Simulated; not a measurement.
# Ru2CeSi2, PBE: a self-consistent calculation at fixed positions

Program: an electronic-structure code (development build), plane waves with its own PAW datasets. The cell is a known structure type with other elements put in, then strained and with its atoms displaced. It was generated, and needn't be a real material.

## Input

Lengths are in Å, energies in eV and positions fractional. Keys for the starting density, mixing and convergence are left out.

```yaml
crystal:
  lattice:
    - [-0.01402, 4.181406, -0.026987]
    - [4.111122, -0.01402, -0.01767]
    - [2.069522, 2.115721, -4.857033]
  atoms:
    - { symbol: Ru, position: [0.7555, 0.282719, 0.486107] }
    - { symbol: Ru, position: [0.279673, 0.765559, 0.492398] }
    - { symbol: Ce, position: [0.02284, 0.957565, 0.006524] }
    - { symbol: Si, position: [0.365276, 0.399779, 0.255995] }
    - { symbol: Si, position: [0.658586, 0.655156, 0.741949] }
kpoints:
  mp_grid: { grid: [5, 5, 4], shift: [0.0, 0.0, 0.5] }
magnetization:
  spin_polarized: false
scf:
  occupations: { method: fermi_dirac }
  lower_state_search: "off"
hamiltonian:
  pseudopotentials: { kind: paw }
  xc: pbe
basis:
  ecutwfc: 420
```

## Result

- Free energy: -19608.6099 eV per cell, -3921.7220 eV per atom (its zero depends on the PAW datasets)
- Energy extrapolated to zero smearing: -19608.5168 eV per cell
- Valence electrons: 52
- k-points at the start of the run: 50
- Spin: not polarised

Electrons near each atom are the smooth valence density's integral over a sphere (radii in Å: Ru 1.40, Ce 1.40, Si 1.40). The spheres may overlap, only waves up to 11 Å⁻¹ are summed, and the values aren't ionic charges.

| Atom | Electrons |
|---|---|
| Ru 1 | 15.51 |
| Ru 2 | 15.50 |
| Ce 3 | 9.39 |
| Si 4 | 4.10 |
| Si 5 | 3.92 |

Long-wave Fourier components of the smooth valence density, as its integral over the cell times exp(-iG·r), in electrons:

| h k l | d, Å | Re | Im |
|---|---|---|---|
| 0 0 1 | 4.834 | -18.3 | -2.11 |
| 1 0 1 | 3.856 | 5.74 | -1.10 |
| 1 0 0 | 3.819 | 2.39 | -0.57 |
| 0 1 1 | 3.795 | 4.54 | 1.82 |
| 0 1 0 | 3.771 | 2.39 | 2.34 |
| 1 -1 0 | 2.941 | -12.8 | -2.32 |
| 1 1 1 | 2.921 | -12.3 | 3.53 |
| 1 0 2 | 2.569 | 2.20 | -0.84 |
| 0 1 2 | 2.547 | 3.88 | 0.45 |
| 1 0 -1 | 2.537 | 5.07 | -0.58 |
| 0 1 -1 | 2.526 | 5.06 | 0.55 |
| 1 1 2 | 2.518 | 19.0 | -1.91 |
| 1 -1 1 | 2.516 | 18.6 | 0.37 |
| 1 -1 -1 | 2.510 | 18.6 | -1.56 |

This state isn't known to be the ground state.
